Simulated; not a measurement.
# Ba4Bi4C2, PBE: a self-consistent calculation at fixed positions

Program: an electronic-structure code (development build), plane waves with its own PAW datasets. The cell is disordered. It was generated, and needn't be a real material.

## Input

Lengths are in Å, energies in eV and positions fractional. Keys for the starting density, mixing and convergence are left out.

```yaml
crystal:
  lattice:
    - [7.633206, -0.134348, 0.012962]
    - [1.101431, 7.319284, 0.181106]
    - [0.281717, 1.061296, 7.06751]
  atoms:
    - { symbol: Ba, position: [0.58134, 0.741398, 0.321054] }
    - { symbol: Ba, position: [0.934602, 0.475868, 0.976129] }
    - { symbol: Ba, position: [0.689323, 0.073007, 0.720827] }
    - { symbol: Ba, position: [0.44414, 0.289196, 0.154319] }
    - { symbol: Bi, position: [0.05457, 0.23973, 0.445979] }
    - { symbol: Bi, position: [0.230581, 0.05917, 0.839275] }
    - { symbol: Bi, position: [0.947203, 0.988605, 0.166031] }
    - { symbol: Bi, position: [0.289703, 0.479865, 0.630846] }
    - { symbol: C, position: [0.187225, 0.851102, 0.440933] }
    - { symbol: C, position: [0.182348, 0.63156, 0.250968] }
kpoints:
  mp_grid: { grid: [3, 3, 3], shift: [0.0, 0.5, 0.5] }
magnetization:
  spin_polarized: false
scf:
  occupations: { method: fermi_dirac }
  lower_state_search: "off"
hamiltonian:
  pseudopotentials: { kind: paw }
  xc: pbe
basis:
  ecutwfc: 420
```

## Result

- Free energy: -73879.9677 eV per cell, -7387.9968 eV per atom (its zero depends on the PAW datasets)
- Energy extrapolated to zero smearing: -73879.8139 eV per cell
- Valence electrons: 108
- k-points at the start of the run: 14
- Spin: not polarised

Electrons near each atom are the smooth valence density's integral over a sphere (radii in Å: Ba 1.40, Bi 1.40, C 1.06). The spheres may overlap, only waves up to 11 Å⁻¹ are summed, and the values aren't ionic charges.

| Atom | Electrons |
|---|---|
| Ba 1 | 7.34 |
| Ba 2 | 7.35 |
| Ba 3 | 7.35 |
| Ba 4 | 7.36 |
| Bi 5 | 12.82 |
| Bi 6 | 12.82 |
| Bi 7 | 12.80 |
| Bi 8 | 12.80 |
| C 9 | 3.11 |
| C 10 | 3.11 |

Long-wave Fourier components of the smooth valence density, as its integral over the cell times exp(-iG·r), in electrons:

| h k l | d, Å | Re | Im |
|---|---|---|---|
| 1 0 0 | 7.567 | 16.3 | -21.5 |
| 0 1 0 | 7.229 | 9.80 | -17.6 |
| 0 0 1 | 7.039 | -3.77 | -4.70 |
| 1 1 0 | 5.593 | 2.10 | -0.37 |
| 0 1 1 | 5.546 | 18.1 | -0.84 |
| 1 0 1 | 5.194 | 12.9 | 1.49 |
| 1 0 -1 | 5.114 | -8.82 | 16.4 |
| 1 -1 0 | 4.925 | 16.5 | 15.1 |
| 1 1 1 | 4.727 | -3.05 | -7.72 |
| 0 1 -1 | 4.656 | 0.66 | 2.80 |
| 1 -1 -1 | 4.257 | -4.75 | -13.9 |
| 1 1 -1 | 4.098 | -0.40 | 9.40 |
| 1 -1 1 | 3.845 | 2.24 | -30.3 |
| 2 0 0 | 3.784 | -0.62 | -2.54 |

This state isn't known to be the ground state.
